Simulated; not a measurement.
# Se8Cu4Sm4, PBE: a self-consistent calculation at fixed positions

Program: an electronic-structure code (development build), plane waves with its own PAW datasets. The cell is disordered. It was generated, and needn't be a real material.

## Input

Lengths are in Å, energies in eV and positions fractional. Keys for the starting density, mixing and convergence are left out.

```yaml
crystal:
  lattice:
    - [7.581658, -0.725928, -0.104592]
    - [-1.311006, 6.71989, 0.665785]
    - [-1.309834, -1.068727, 7.256889]
  atoms:
    - { symbol: Se, position: [0.401118, 0.381956, 0.419487] }
    - { symbol: Se, position: [0.495014, 0.066476, 0.489476] }
    - { symbol: Se, position: [0.520756, 0.451442, 0.104674] }
    - { symbol: Se, position: [0.375046, 0.470587, 0.76404] }
    - { symbol: Cu, position: [0.894544, 0.15428, 0.743] }
    - { symbol: Cu, position: [0.923635, 0.864301, 0.966048] }
    - { symbol: Cu, position: [0.060876, 0.255864, 0.175372] }
    - { symbol: Cu, position: [0.272254, 0.051986, 0.763055] }
    - { symbol: Sm, position: [0.165753, 0.682133, 0.486499] }
    - { symbol: Sm, position: [0.228372, 0.671579, 0.03514] }
    - { symbol: Sm, position: [0.679078, 0.95582, 0.201621] }
    - { symbol: Sm, position: [0.739125, 0.703986, 0.586218] }
    - { symbol: Se, position: [0.577476, 0.958743, 0.803463] }
    - { symbol: Se, position: [0.105607, 0.23385, 0.520971] }
    - { symbol: Se, position: [0.752673, 0.407497, 0.879513] }
    - { symbol: Se, position: [0.80818, 0.338269, 0.430096] }
kpoints:
  mp_grid: { grid: [3, 3, 3], shift: [0.5, 0.5, 0.5] }
magnetization:
  spin_polarized: false
scf:
  occupations: { method: fermi_dirac }
  lower_state_search: "off"
hamiltonian:
  pseudopotentials: { kind: paw }
  xc: pbe
basis:
  ecutwfc: 420
```

## Result

- Free energy: -103214.5986 eV per cell, -6450.9124 eV per atom (its zero depends on the PAW datasets)
- Energy extrapolated to zero smearing: -103212.9857 eV per cell
- Valence electrons: 268
- k-points at the start of the run: 14
- Spin: not polarised

Electrons near each atom are the smooth valence density's integral over a sphere (radii in Å: Se 1.40, Cu 1.40, Sm 1.40). The spheres may overlap, only waves up to 11 Å⁻¹ are summed, and the values aren't ionic charges.

| Atom | Electrons |
|---|---|
| Se 1 | 15.15 |
| Se 2 | 15.13 |
| Se 3 | 14.94 |
| Se 4 | 15.11 |
| Cu 5 | 18.47 |
| Cu 6 | 18.27 |
| Cu 7 | 18.22 |
| Cu 8 | 18.32 |
| Sm 9 | 13.73 |
| Sm 10 | 13.68 |
| Sm 11 | 13.74 |
| Sm 12 | 13.74 |
| Se 13 | 15.12 |
| Se 14 | 15.23 |
| Se 15 | 14.90 |
| Se 16 | 15.09 |

Long-wave Fourier components of the smooth valence density, as its integral over the cell times exp(-iG·r), in electrons:

| h k l | d, Å | Re | Im |
|---|---|---|---|
| 0 0 1 | 7.321 | -8.73 | 30.7 |
| 1 0 0 | 7.176 | -1.45 | 4.38 |
| 0 1 0 | 6.581 | 5.16 | -37.5 |
| 1 -1 0 | 5.755 | 13.1 | 23.2 |
| 1 0 -1 | 5.679 | 11.1 | 14.5 |
| 0 1 -1 | 5.062 | 7.87 | 1.35 |
| 0 1 1 | 4.742 | -0.67 | 48.6 |
| 1 -1 -1 | 4.740 | 0.64 | -0.80 |
| 1 0 1 | 4.706 | 6.45 | 8.10 |
| 1 -1 1 | 4.335 | 26.4 | 2.68 |
| 1 1 0 | 4.271 | 9.16 | 2.70 |
| 1 1 -1 | 3.963 | 15.1 | 8.81 |
| 0 0 2 | 3.660 | 9.72 | 5.71 |
| 2 -1 0 | 3.624 | 0.95 | 12.3 |

This state isn't known to be the ground state.
